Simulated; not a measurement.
# Cr4Ge2O8, r2SCAN: a self-consistent calculation at fixed positions

Program: an electronic-structure code (development build), plane waves with its own PAW datasets. The cell is a known structure type with other elements put in, at an estimated volume. It was generated, and needn't be a real material.

## Input

Lengths are in Å, energies in eV and positions fractional. Keys for the starting density, mixing and convergence are left out.

```yaml
crystal:
  lattice:
    - [0.0, 5.50049923, 0.0]
    - [5.50049923, 0.0, 0.0]
    - [2.75025011, 2.75025011, -4.61981019]
  atoms:
    - { symbol: Cr, position: [0.875, 0.625, 0.75] }
    - { symbol: Cr, position: [0.375, 0.625, 0.25] }
    - { symbol: Cr, position: [0.375, 0.625, 0.75] }
    - { symbol: Cr, position: [0.375, 0.125, 0.25] }
    - { symbol: Ge, position: [0.0, 0.0, 0.0] }
    - { symbol: Ge, position: [0.75, 0.25, 0.5] }
    - { symbol: O, position: [0.6, 0.359, 0.282] }
    - { symbol: O, position: [0.109, 0.368, 0.782] }
    - { symbol: O, position: [0.118, 0.359, 0.282] }
    - { symbol: O, position: [0.109, 0.85, 0.782] }
    - { symbol: O, position: [0.15, 0.891, 0.218] }
    - { symbol: O, position: [0.641, 0.4, 0.718] }
    - { symbol: O, position: [0.632, 0.891, 0.218] }
    - { symbol: O, position: [0.641, 0.882, 0.718] }
kpoints:
  mp_grid: { grid: [4, 4, 4], shift: [0.0, 0.0, 0.5] }
magnetization:
  spin_polarized: false
scf:
  occupations: { method: fermi_dirac }
  lower_state_search: "off"
hamiltonian:
  pseudopotentials: { kind: paw }
  xc: r2scan
basis:
  ecutwfc: 500
```

## Result

- Free energy: -26680.1531 eV per cell, -1905.7252 eV per atom (its zero depends on the PAW datasets)
- Energy extrapolated to zero smearing: -26679.9040 eV per cell
- Valence electrons: 132
- k-points at the start of the run: 11
- Spin: not polarised

Electrons near each atom are the smooth valence density's integral over a sphere (radii in Å: Cr 1.40, Ge 1.40, O 0.95). The spheres may overlap, only waves up to 11 Å⁻¹ are summed, and the values aren't ionic charges.

| Atom | Electrons |
|---|---|
| Cr 1 | 14.26 |
| Cr 2 | 14.26 |
| Cr 3 | 14.26 |
| Cr 4 | 14.26 |
| Ge 5 | 15.14 |
| Ge 6 | 15.14 |
| O 7 | 5.89 |
| O 8 | 5.89 |
| O 9 | 5.89 |
| O 10 | 5.89 |
| O 11 | 5.89 |
| O 12 | 5.89 |
| O 13 | 5.89 |
| O 14 | 5.89 |

Long-wave Fourier components of the smooth valence density, as its integral over the cell times exp(-iG·r), in electrons:

| h k l | d, Å | Re | Im |
|---|---|---|---|
| 0 1 0 | 4.726 | -4.26 | 4.26 |
| 0 1 1 | 4.726 | -4.26 | -4.26 |
| 1 0 0 | 4.726 | -4.26 | -4.26 |
| 1 0 1 | 4.726 | -4.26 | 4.26 |
| 1 1 0 | 2.975 | 18.5 | 0.00 |
| 1 -1 1 | 2.975 | 18.5 | 0.00 |
| 1 1 2 | 2.975 | 18.5 | 0.00 |
| 1 -1 -1 | 2.975 | 18.5 | 0.00 |
| 0 2 1 | 2.750 | 18.2 | 0.00 |
| 2 0 1 | 2.750 | 18.2 | 0.00 |
| 0 1 -1 | 2.687 | 25.4 | 25.4 |
| 1 0 -1 | 2.687 | 25.4 | -25.4 |
| 0 1 2 | 2.687 | 25.4 | -25.4 |
| 1 0 2 | 2.687 | 25.4 | 25.4 |

This state isn't known to be the ground state.
